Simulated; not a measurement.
# TeCe2O2, LDA +U with spin-orbit coupling: a self-consistent calculation at fixed positions

Program: an electronic-structure code (development build), plane waves with its own PAW datasets. The cell is strained, with displaced atoms. It was generated, and needn't be a real material.

## Input

Lengths are in Å, energies in eV and positions fractional. Keys for the starting density, mixing and convergence are left out.

```yaml
crystal:
  lattice:
    - [-0.172822, 4.002302, 0.206759]
    - [4.023846, -0.172822, -0.107327]
    - [2.095731, 1.586825, -6.160183]
  atoms:
    - { symbol: Te, position: [0.989929, 0.995745, 0.999446] }
    - { symbol: Ce, position: [0.349896, 0.331275, 0.322484], spin: 1, spin_axis: [0.31291, 0.23692, -0.91976] }
    - { symbol: Ce, position: [0.642603, 0.666631, 0.67915], spin: -1, spin_axis: [0.31291, 0.23692, -0.91976] }
    - { symbol: O, position: [0.242944, 0.747759, 0.500404] }
    - { symbol: O, position: [0.754555, 0.246643, 0.497871] }
kpoints:
  mp_grid: { grid: [5, 5, 3], shift: [0.5, 0.5, 0.0] }
magnetization:
  noncollinear: true
  spin_orbit: true
scf:
  occupations: { method: fermi_dirac, width: 0.1156 }
hamiltonian:
  pseudopotentials: { kind: paw_fr }
  xc: lda
  hubbard:
    projectors: all-electron-ortho-atomic
    sites: [{ species: Ce, l: f, u: 3.45, j: 0.74 }]
basis:
  ecutwfc: 420
```

## Result

- Free energy: -20754.6940 eV per cell, -4150.9388 eV per atom (its zero depends on the PAW datasets)
- Energy extrapolated to zero smearing: -20754.6924 eV per cell
- Valence electrons: 52
- k-points at the start of the run: 75
- Spin: spinor wavefunctions
- Total spin moment of the cell: about (0.0, 0.0, 0.0) μB

Electrons near each atom are the smooth valence density's integral over a sphere (radii in Å: Te 1.40, Ce 1.40, O 0.95). The spheres may overlap, only waves up to 11 Å⁻¹ are summed, and the values aren't ionic charges. The spin moments are the program's own, under a smooth weight round each atom that overlaps its neighbours', so an atom can show some of a neighbour's spin and they needn't add up to the total.

| Atom | Electrons | Spin moment (x, y, z), μB |
|---|---|---|
| Te 1 | 14.26 | 0.00, 0.00, 0.00 |
| Ce 2 | 9.55 | 0.01, -0.02, -0.06 |
| Ce 3 | 9.55 | -0.02, 0.01, 0.06 |
| O 4 | 5.76 | 0.00, 0.00, 0.00 |
| O 5 | 5.76 | 0.00, 0.00, 0.00 |

Eigenvalues of the Hubbard occupation matrices (spin and orbital together):

- Ce 2 4f: 0.01 0.01 0.01 0.01 0.01 0.01 0.02 0.02 0.02 0.02 0.03 0.03 0.03 0.98
- Ce 3 4f: 0.01 0.01 0.01 0.01 0.01 0.01 0.02 0.02 0.02 0.02 0.03 0.03 0.03 0.98

Long-wave Fourier components of the smooth valence density, as the integral over the cell of the density times exp(-iG·r), in electrons:

| h k l | d, Å | Re | Im |
|---|---|---|---|
| 0 0 1 | 6.179 | -5.48 | 0.03 |
| 1 0 0 | 3.901 | 3.91 | 0.55 |
| 0 1 1 | 3.868 | 3.94 | 0.34 |
| 0 1 0 | 3.761 | 5.04 | 0.26 |
| 1 0 1 | 3.678 | 5.20 | 0.64 |
| 0 0 2 | 3.090 | 12.8 | 0.23 |
| 1 0 -1 | 3.017 | 18.4 | 0.83 |
| 1 -1 0 | 2.946 | 9.23 | 0.58 |
| 0 1 2 | 2.944 | 18.4 | 0.29 |
| 0 1 -1 | 2.807 | 17.2 | 0.30 |
| 1 -1 -1 | 2.780 | 14.9 | 0.10 |
| 1 0 2 | 2.727 | 16.6 | 0.71 |
| 1 1 1 | 2.714 | 7.80 | 0.73 |
| 1 -1 1 | 2.553 | 12.2 | 0.24 |

This state isn't known to be the ground state. An open f shell has many self-consistent states, and a run often ends in a higher one.
